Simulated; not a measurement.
# I3CsGe, PBEsol: a self-consistent calculation at fixed positions

Program: an electronic-structure code (development build), plane waves with its own PAW datasets. The cell is a slab in vacuum. It was generated, and needn't be a real material.

## Input

Lengths are in Å, energies in eV and positions fractional. Keys for the starting density, mixing and convergence are left out.

```yaml
crystal:
  lattice:
    - [5.738882, 0.0, 0.0]
    - [-0.06101, -5.89784, 0.0]
    - [0.0, 0.0, 20.36606264]
  atoms:
    - { symbol: I, position: [0.500228, 0.504946, 0.41736099] }
    - { symbol: I, position: [0.493615, 0.974342, 0.56444797] }
    - { symbol: I, position: [0.005885, 0.512132, 0.5634719] }
    - { symbol: Cs, position: [0.008597, 0.989841, 0.42381889] }
    - { symbol: Ge, position: [0.572907, 0.567795, 0.58263901] }
kpoints:
  mp_grid: { grid: [3, 3, 1], shift: [0.5, 0.5, 0.0] }
magnetization:
  spin_polarized: false
scf:
  occupations: { method: fermi_dirac }
  lower_state_search: "off"
hamiltonian:
  pseudopotentials: { kind: paw }
  xc: pbesol
efield:
  axis: 3
  dipole_correction: true
  amplitude: -0.006
basis:
  ecutwfc: 420
```

## Result

- Free energy: -32139.1058 eV per cell, -6427.8212 eV per atom (its zero depends on the PAW datasets)
- Energy extrapolated to zero smearing: -32139.1057 eV per cell
- Valence electrons: 74
- k-points at the start of the run: 5
- Spin: not polarised

Electrons near each atom are the smooth valence density's integral over a sphere (radii in Å: I 1.40, Cs 1.40, Ge 1.40). The spheres may overlap, only waves up to 11 Å⁻¹ are summed, and the values aren't ionic charges.

| Atom | Electrons |
|---|---|
| I 1 | 15.07 |
| I 2 | 15.15 |
| I 3 | 15.15 |
| Cs 4 | 6.67 |
| Ge 5 | 12.71 |

Long-wave Fourier components of the smooth valence density, as its integral over the cell times exp(-iG·r), in electrons:

| h k l | d, Å | Re | Im |
|---|---|---|---|
| 0 0 1 | 20.366 | -65.3 | 7.67 |
| 0 0 2 | 10.183 | 42.1 | -14.3 |
| 0 0 3 | 6.789 | -12.2 | 18.8 |
| 0 1 0 | 5.898 | -19.7 | 9.39 |
| 1 0 0 | 5.739 | -19.3 | 3.96 |
| 0 1 1 | 5.665 | 13.5 | -9.31 |
| 0 1 -1 | 5.665 | 20.3 | -7.21 |
| 1 0 1 | 5.524 | 14.1 | -4.41 |
| 1 0 -1 | 5.524 | 18.8 | -2.32 |
| 0 1 2 | 5.104 | -3.54 | 7.14 |
| 0 1 -2 | 5.104 | -15.3 | 3.35 |
| 0 0 4 | 5.091 | -15.6 | -20.4 |
| 1 0 2 | 4.999 | -5.01 | 3.63 |
| 1 0 -2 | 4.999 | -12.9 | -0.07 |

This state isn't known to be the ground state.
